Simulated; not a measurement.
# PdRb2Cl6, revPBE: a self-consistent calculation at fixed positions

Program: an electronic-structure code (development build), plane waves with its own PAW datasets. The cell is a slab in vacuum. It was generated, and needn't be a real material.

## Input

Lengths are in Å, energies in eV and positions fractional. Keys for the starting density, mixing and convergence are left out.

```yaml
crystal:
  lattice:
    - [10.361076, 0.0, 0.0]
    - [-0.017559, 7.182692, 0.0]
    - [0.0, 0.0, 19.04425473]
  atoms:
    - { symbol: Pd, position: [0.889978, 0.893896, 0.45255841], spin: 1.0 }
    - { symbol: Rb, position: [0.140614, 0.384833, 0.45658579], spin: 0.0 }
    - { symbol: Rb, position: [0.641367, 0.392094, 0.46984623], spin: 0.0 }
    - { symbol: Cl, position: [0.380903, 0.635342, 0.5386218], spin: 0.0 }
    - { symbol: Cl, position: [0.892639, 0.098412, 0.5524849], spin: 0.0 }
    - { symbol: Cl, position: [0.884073, 0.644052, 0.55040695], spin: 0.0 }
    - { symbol: Cl, position: [0.358671, 0.161879, 0.55367117], spin: 0.0 }
    - { symbol: Cl, position: [0.116467, 0.88137, 0.44632883], spin: 0.0 }
    - { symbol: Cl, position: [0.644917, 0.871105, 0.45846266], spin: 0.0 }
kpoints:
  mp_grid: { grid: [2, 3, 1], shift: [0.5, 0.5, 0.0] }
magnetization:
  spin_polarized: true
scf:
  occupations: { method: fermi_dirac }
hamiltonian:
  pseudopotentials: { kind: paw }
  xc: revpbe
efield:
  axis: 3
  dipole_correction: true
basis:
  ecutwfc: 420
```

## Result

- Free energy: -20022.4431 eV per cell, -2224.7159 eV per atom (its zero depends on the PAW datasets)
- Energy extrapolated to zero smearing: -20022.3561 eV per cell
- Valence electrons: 78
- k-points at the start of the run: 3
- Spin: collinear
- Total spin moment of the cell: about -0.1 μB

Electrons near each atom are the smooth valence density's integral over a sphere (radii in Å: Pd 1.40, Rb 1.40, Cl 1.28). The spheres may overlap, only waves up to 11 Å⁻¹ are summed, and the values aren't ionic charges. The spin moments are the program's own, from other spheres that don't overlap.

| Atom | Electrons | Spin moment, μB |
|---|---|---|
| Pd 1 | 16.99 | 0.39 |
| Rb 2 | 7.43 | 0.00 |
| Rb 3 | 7.43 | 0.00 |
| Cl 4 | 6.00 | -0.49 |
| Cl 5 | 6.09 | 0.14 |
| Cl 6 | 6.06 | 0.27 |
| Cl 7 | 5.99 | -0.53 |
| Cl 8 | 6.16 | 0.01 |
| Cl 9 | 6.10 | 0.00 |

Long-wave Fourier components of the smooth valence density, as its integral over the cell times exp(-iG·r), in electrons:

| h k l | d, Å | Re | Im |
|---|---|---|---|
| 0 0 1 | 19.044 | -73.5 | -4.65 |
| 1 0 0 | 10.361 | 15.1 | 10.5 |
| 0 0 2 | 9.522 | 60.9 | 8.74 |
| 1 0 1 | 9.101 | -11.3 | -14.3 |
| 1 0 -1 | 9.101 | -16.6 | -5.98 |
| 0 1 0 | 7.183 | 11.0 | 10.3 |
| 1 0 2 | 7.011 | 5.80 | 16.6 |
| 1 0 -2 | 7.011 | 15.9 | 1.35 |
| 0 1 1 | 6.721 | -6.41 | -13.0 |
| 0 1 -1 | 6.721 | -13.7 | -6.26 |
| 0 0 3 | 6.348 | -43.3 | -11.9 |
| 1 -1 0 | 5.910 | 21.3 | 0.48 |
| 1 1 0 | 5.896 | 3.32 | 17.3 |
| 0 1 2 | 5.734 | 0.88 | 14.1 |

This state isn't known to be the ground state.
